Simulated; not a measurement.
# Ba2S6Ta2, PBE: a self-consistent calculation at fixed positions

Program: an electronic-structure code (development build), plane waves with its own PAW datasets. The cell is disordered. It was generated, and needn't be a real material.

## Input

Lengths are in Å, energies in eV and positions fractional. Keys for the starting density, mixing and convergence are left out.

```yaml
crystal:
  lattice:
    - [6.935774, -1.207646, 0.266069]
    - [0.050234, 5.998949, 0.433603]
    - [-0.189344, 0.414664, 5.713939]
  atoms:
    - { symbol: Ba, position: [0.980571, 0.075767, 0.663435] }
    - { symbol: Ba, position: [0.39304, 0.539937, 0.037367] }
    - { symbol: S, position: [0.084314, 0.638961, 0.427791] }
    - { symbol: S, position: [0.08081, 0.98725, 0.178045] }
    - { symbol: S, position: [0.624999, 0.265765, 0.773391] }
    - { symbol: S, position: [0.364839, 0.383532, 0.559263] }
    - { symbol: S, position: [0.742606, 0.892366, 0.143567] }
    - { symbol: S, position: [0.403888, 0.039089, 0.049651] }
    - { symbol: Ta, position: [0.420483, 0.932566, 0.533743] }
    - { symbol: Ta, position: [0.88104, 0.371286, 0.124869] }
kpoints:
  mp_grid: { grid: [3, 3, 3], shift: [0.5, 0.5, 0.0] }
magnetization:
  spin_polarized: false
scf:
  occupations: { method: fermi_dirac }
  lower_state_search: "off"
hamiltonian:
  pseudopotentials: { kind: paw }
  xc: pbe
basis:
  ecutwfc: 420
```

## Result

- Free energy: -37174.3189 eV per cell, -3717.4319 eV per atom (its zero depends on the PAW datasets)
- Energy extrapolated to zero smearing: -37174.1352 eV per cell
- Valence electrons: 82
- k-points at the start of the run: 14
- Spin: not polarised

Electrons near each atom are the smooth valence density's integral over a sphere (radii in Å: Ba 1.40, S 1.32, Ta 1.40). The spheres may overlap, only waves up to 11 Å⁻¹ are summed, and the values aren't ionic charges.

| Atom | Electrons |
|---|---|
| Ba 1 | 7.46 |
| Ba 2 | 7.48 |
| S 3 | 5.26 |
| S 4 | 5.38 |
| S 5 | 5.38 |
| S 6 | 5.31 |
| S 7 | 5.23 |
| S 8 | 5.38 |
| Ta 9 | 10.77 |
| Ta 10 | 10.79 |

Long-wave Fourier components of the smooth valence density, as its integral over the cell times exp(-iG·r), in electrons:

| h k l | d, Å | Re | Im |
|---|---|---|---|
| 1 0 0 | 6.954 | -2.51 | -4.83 |
| 0 1 0 | 5.875 | 7.78 | -6.99 |
| 0 0 1 | 5.672 | 1.92 | -5.84 |
| 1 -1 0 | 4.892 | -9.35 | 2.13 |
| 1 0 1 | 4.430 | 4.15 | 1.60 |
| 0 1 1 | 4.411 | -2.43 | -1.50 |
| 1 0 -1 | 4.361 | 0.37 | 16.9 |
| 1 1 0 | 4.170 | 4.36 | -5.26 |
| 1 -1 -1 | 3.922 | 2.00 | -1.61 |
| 0 1 -1 | 3.814 | -11.7 | -8.80 |
| 1 1 1 | 3.555 | 0.42 | 1.80 |
| 1 -1 1 | 3.520 | 3.24 | 5.50 |
| 2 0 0 | 3.477 | 10.5 | 16.3 |
| 2 -1 0 | 3.228 | 0.91 | -1.61 |

This state isn't known to be the ground state.
